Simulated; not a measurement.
# BNi3, a composed functional: a self-consistent calculation at fixed positions

Program: an electronic-structure code (development build), plane waves with its own PAW datasets. The cell is a known structure type with other elements put in, then strained and with its atoms displaced. It was generated, and needn't be a real material.

## Input

Lengths are in Å, energies in eV and positions fractional. Keys for the starting density, mixing and convergence are left out.

```yaml
crystal:
  lattice:
    - [3.506343, 0.037089, -0.092416]
    - [0.037089, 3.438435, -0.031175]
    - [-0.092416, -0.031175, 3.460531]
  atoms:
    - { symbol: B, position: [0.996844, 0.988292, 0.996103] }
    - { symbol: Ni, position: [0.987671, 0.476286, 0.499821] }
    - { symbol: Ni, position: [0.488939, 0.983527, 0.483078] }
    - { symbol: Ni, position: [0.486628, 0.51544, 0.985442] }
kpoints:
  mp_grid: { grid: [3, 3, 3], shift: [0, 0, 0] }
magnetization:
  spin_polarized: false
scf:
  occupations: { method: fermi_dirac }
hamiltonian:
  pseudopotentials: { kind: paw }
  xc:
    exchange: pbe
    correlation: pbe
    exx: { coeff: 0.234, omega: 0.21 }
basis:
  ecutwfc: 420
```

## Result

The hybrid ran on the mesh above. Its free energy and density were then corrected to a 5×5×5 mesh, by adding the change that a PBE run showed between the two meshes.

- Free energy: -17667.9132 eV per cell, -4416.9783 eV per atom (its zero depends on the PAW datasets)
- Valence electrons: 57
- k-points at the start of the run: 14
- Spin: not polarised

Electrons near each atom are the smooth valence density's integral over a sphere (radii in Å: B 1.15, Ni 1.38). The spheres may overlap, only waves up to 11 Å⁻¹ are summed, and the values aren't ionic charges.

| Atom | Electrons |
|---|---|
| B 1 | 2.32 |
| Ni 2 | 17.97 |
| Ni 3 | 17.99 |
| Ni 4 | 18.00 |

Long-wave Fourier components of the smooth valence density, as the integral over the cell of the density times exp(-iG·r), in electrons:

| h k l | d, Å | Re | Im |
|---|---|---|---|
| 1 0 0 | 3.502 | -13.0 | -1.09 |
| 0 0 1 | 3.457 | -13.0 | -0.20 |
| 0 1 0 | 3.438 | -12.8 | 0.87 |
| 1 0 -1 | 2.528 | -11.5 | -1.32 |
| 1 1 0 | 2.479 | -11.0 | -4.97 |
| 0 1 -1 | 2.459 | -11.3 | 4.18 |
| 1 -1 0 | 2.428 | -11.5 | 3.43 |
| 0 1 1 | 2.417 | -11.2 | -0.56 |
| 1 0 1 | 2.398 | -11.3 | -0.91 |
| 1 1 -1 | 2.064 | 32.4 | 2.03 |
| 1 -1 -1 | 2.010 | 31.8 | -1.32 |
| 1 1 1 | 1.969 | 30.7 | 6.04 |
| 1 -1 1 | 1.964 | 30.9 | 2.79 |
| 2 0 0 | 1.751 | 27.7 | 4.28 |

This state isn't known to be the ground state. Spin polarisation was switched off, and a magnetic state may lie much lower.
